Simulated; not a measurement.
# AuNaNb4O8, PBE: a self-consistent calculation at fixed positions

Program: an electronic-structure code (development build), plane waves with its own PAW datasets. The cell is a slab in vacuum. It was generated, and needn't be a real material.

## Input

Lengths are in Å, energies in eV and positions fractional. Keys for the starting density, mixing and convergence are left out.

```yaml
crystal:
  lattice:
    - [5.123834, 0.0, 0.0]
    - [1.932083, 7.126258, 0.0]
    - [0.0, 0.0, 14.60455]
  atoms:
    - { symbol: Au, position: [0.873132, 0.227944, 0.30129] }
    - { symbol: Na, position: [0.449868, 0.117774, 0.150633] }
    - { symbol: Nb, position: [0.042249, 0.901573, 0.183318] }
    - { symbol: Nb, position: [0.617192, 0.778161, 0.012843] }
    - { symbol: Nb, position: [0.857195, 0.306125, 0.109156] }
    - { symbol: Nb, position: [0.243136, 0.459841, 0.27234] }
    - { symbol: O, position: [0.320591, 0.371168, 0.093318] }
    - { symbol: O, position: [0.589309, 0.827193, 0.185128] }
    - { symbol: O, position: [0.233209, 0.541671, 0.074127] }
    - { symbol: O, position: [0.624205, 0.701787, 0.222849] }
    - { symbol: O, position: [0.204623, 0.043593, 0.061809] }
    - { symbol: O, position: [0.731512, 0.054054, 0.058676] }
    - { symbol: O, position: [0.650945, 0.189379, 0.231961] }
    - { symbol: O, position: [0.160431, 0.191887, 0.228981] }
kpoints:
  mp_grid: { grid: [4, 3, 1], shift: [0.0, 0.5, 0.0] }
magnetization:
  spin_polarized: false
scf:
  occupations: { method: fermi_dirac }
  lower_state_search: "off"
hamiltonian:
  pseudopotentials: { kind: paw }
  xc: pbe
basis:
  ecutwfc: 420
```

## Result

- Free energy: -37349.3083 eV per cell, -2667.8077 eV per atom (its zero depends on the PAW datasets)
- Energy extrapolated to zero smearing: -37348.9960 eV per cell
- Valence electrons: 128
- k-points at the start of the run: 7
- Spin: not polarised

Electrons near each atom are the smooth valence density's integral over a sphere (radii in Å: Au 1.40, Na 1.40, Nb 1.40, O 0.95). The spheres may overlap, only waves up to 11 Å⁻¹ are summed, and the values aren't ionic charges.

| Atom | Electrons |
|---|---|
| Au 1 | 19.36 |
| Na 2 | 10.63 |
| Nb 3 | 10.96 |
| Nb 4 | 10.84 |
| Nb 5 | 10.97 |
| Nb 6 | 10.96 |
| O 7 | 5.99 |
| O 8 | 6.69 |
| O 9 | 5.92 |
| O 10 | 6.64 |
| O 11 | 5.52 |
| O 12 | 5.54 |
| O 13 | 6.12 |
| O 14 | 5.86 |

Long-wave Fourier components of the smooth valence density, as its integral over the cell times exp(-iG·r), in electrons:

| h k l | d, Å | Re | Im |
|---|---|---|---|
| 0 0 1 | 14.605 | 50.9 | -91.0 |
| 0 0 2 | 7.302 | -27.7 | -42.4 |
| 0 1 0 | 7.126 | 11.7 | -25.0 |
| 0 1 1 | 6.404 | -16.0 | -2.74 |
| 0 1 -1 | 6.404 | 36.6 | 10.8 |
| 0 1 2 | 5.100 | 0.50 | 7.46 |
| 0 1 -2 | 5.100 | 0.60 | 30.9 |
| 1 0 0 | 4.945 | 2.91 | 6.97 |
| 0 0 3 | 4.868 | -1.94 | 3.29 |
| 1 0 1 | 4.684 | -6.30 | -6.87 |
| 1 0 -1 | 4.684 | -12.3 | 8.08 |
| 1 1 0 | 4.676 | 1.66 | -4.39 |
| 1 1 1 | 4.454 | -10.9 | -6.55 |
| 1 1 -1 | 4.454 | -8.01 | 6.19 |

This state isn't known to be the ground state.
